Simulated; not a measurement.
# Ti2O2, PBE: a self-consistent calculation at fixed positions

Program: an electronic-structure code (development build), plane waves with its own PAW datasets. The cell is a known structure type with other elements put in, at an estimated volume. It was generated, and needn't be a real material.

## Input

Lengths are in Å, energies in eV and positions fractional. Keys for the starting density, mixing and convergence are left out.

```yaml
crystal:
  lattice:
    - [2.45955145, 2.45955145, 0.0]
    - [-2.45955145, 2.45955145, 0.0]
    - [0.0, 0.0, 4.9191029]
  atoms:
    - { symbol: Ti, position: [0.0, 0.0, 0.0], spin: 2.0 }
    - { symbol: Ti, position: [0.5, 0.5, 0.5], spin: 2.0 }
    - { symbol: O, position: [0.5, 0.0, 0.25] }
    - { symbol: O, position: [0.0, 0.5, 0.75] }
kpoints:
  mp_grid: { grid: [5, 5, 4], shift: [0.5, 0.5, 0.5] }
magnetization:
  spin_polarized: true
scf:
  occupations: { method: fermi_dirac }
hamiltonian:
  pseudopotentials: { kind: paw }
  xc: pbe
basis:
  ecutwfc: 420
```

## Result

- Free energy: -6137.2955 eV per cell, -1534.3239 eV per atom (its zero depends on the PAW datasets)
- Energy extrapolated to zero smearing: -6137.2066 eV per cell
- Valence electrons: 36
- k-points at the start of the run: 12
- Spin: collinear
- Total spin moment of the cell: about 1.1 μB

Electrons near each atom are the smooth valence density's integral over a sphere (radii in Å: Ti 1.40, O 0.95). The spheres may overlap, only waves up to 11 Å⁻¹ are summed, and the values aren't ionic charges. The spin moments are the program's own, from other spheres that don't overlap.

| Atom | Electrons | Spin moment, μB |
|---|---|---|
| Ti 1 | 10.87 | 0.36 |
| Ti 2 | 10.87 | 0.36 |
| O 3 | 5.65 | 0.00 |
| O 4 | 5.65 | 0.00 |

Long-wave Fourier components of the smooth valence density, as its integral over the cell times exp(-iG·r), in electrons:

| h k l | d, Å | Re | Im |
|---|---|---|---|
| 0 1 1 | 2.840 | 13.9 | -8.52 |
| 0 1 -1 | 2.840 | 13.9 | 8.52 |
| 1 0 1 | 2.840 | 13.9 | 8.52 |
| 1 0 -1 | 2.840 | 13.9 | -8.52 |
| 0 0 2 | 2.460 | 4.50 | 0.00 |
| 1 1 0 | 2.460 | 4.50 | 0.00 |
| 1 -1 0 | 2.460 | 4.50 | 0.00 |
| 0 2 0 | 1.739 | 12.8 | 0.00 |
| 1 1 2 | 1.739 | 12.8 | 0.00 |
| 1 1 -2 | 1.739 | 12.8 | 0.00 |
| 1 -1 2 | 1.739 | 12.8 | 0.00 |
| 1 -1 -2 | 1.739 | 12.8 | 0.00 |
| 2 0 0 | 1.739 | 12.8 | 0.00 |
| 0 1 3 | 1.483 | 5.86 | 3.40 |

This state isn't known to be the ground state.
